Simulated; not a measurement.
# Gd2Pb6, PBE: a self-consistent calculation at fixed positions

Program: an electronic-structure code (development build), plane waves with its own PAW datasets. The cell is strained, with displaced atoms. It was generated, and needn't be a real material.

## Input

Lengths are in Å, energies in eV and positions fractional. Keys for the starting density, mixing and convergence are left out.

```yaml
crystal:
  lattice:
    - [9.52784, -0.067439, -0.118283]
    - [-0.033719, 4.789725, -0.017526]
    - [-0.059142, -0.017526, 4.823348]
  atoms:
    - { symbol: Gd, position: [0.978149, 0.981405, 0.992639], spin: 7.0 }
    - { symbol: Gd, position: [0.493172, 0.864599, 0.084597], spin: -7.0 }
    - { symbol: Pb, position: [0.000775, 0.490615, 0.611319], spin: 0.0 }
    - { symbol: Pb, position: [0.49111, 0.445642, 0.506153], spin: 0.0 }
    - { symbol: Pb, position: [0.233161, 0.995874, 0.544243], spin: 0.0 }
    - { symbol: Pb, position: [0.725572, 0.988098, 0.435605], spin: 0.0 }
    - { symbol: Pb, position: [0.231739, 0.440263, 0.01856], spin: 0.0 }
    - { symbol: Pb, position: [0.7472, 0.475485, 0.991035], spin: 0.0 }
kpoints:
  mp_grid: { grid: [2, 4, 4], shift: [0.5, 0.0, 0.0] }
magnetization:
  spin_polarized: true
scf:
  occupations: { method: cold, width: 0.015 }
hamiltonian:
  pseudopotentials: { kind: paw }
  xc: pbe
basis:
  ecutwfc: 420
```

## Result

- Free energy: -90103.3051 eV per cell, -11262.9131 eV per atom (its zero depends on the PAW datasets)
- Energy extrapolated to zero smearing: -90103.3052 eV per cell
- Valence electrons: 120
- k-points at the start of the run: 16
- Spin: collinear
- Total spin moment of the cell: about 0.0 μB

Electrons near each atom are the smooth valence density's integral over a sphere (radii in Å: Gd 1.40, Pb 1.40). The spheres may overlap, only waves up to 11 Å⁻¹ are summed, and the values aren't ionic charges. The spin moments are the program's own, from other spheres that don't overlap.

| Atom | Electrons | Spin moment, μB |
|---|---|---|
| Gd 1 | 15.79 | 6.89 |
| Gd 2 | 15.85 | -6.87 |
| Pb 3 | 12.18 | -0.01 |
| Pb 4 | 12.14 | 0.01 |
| Pb 5 | 12.09 | 0.00 |
| Pb 6 | 12.15 | 0.00 |
| Pb 7 | 12.14 | 0.01 |
| Pb 8 | 12.14 | 0.00 |

Long-wave Fourier components of the smooth valence density, as the integral over the cell of the density times exp(-iG·r), in electrons:

| h k l | d, Å | Re | Im |
|---|---|---|---|
| 1 0 0 | 9.525 | 0.51 | 0.80 |
| 0 0 1 | 4.822 | 8.49 | -1.11 |
| 0 1 0 | 4.789 | 3.28 | 3.53 |
| 2 0 0 | 4.763 | 7.12 | -2.16 |
| 1 0 -1 | 4.346 | 0.81 | -11.8 |
| 1 -1 0 | 4.303 | 5.01 | 7.55 |
| 1 0 1 | 4.260 | 9.93 | 16.7 |
| 1 1 0 | 4.255 | -0.13 | -4.91 |
| 2 0 -1 | 3.431 | 5.07 | 3.05 |
| 0 1 -1 | 3.411 | -4.46 | 16.4 |
| 2 -1 0 | 3.401 | 3.07 | -9.40 |
| 0 1 1 | 3.385 | 4.86 | -2.74 |
| 2 1 0 | 3.353 | 0.51 | 10.6 |
| 2 0 1 | 3.347 | 4.26 | 6.66 |

This state isn't known to be the ground state.
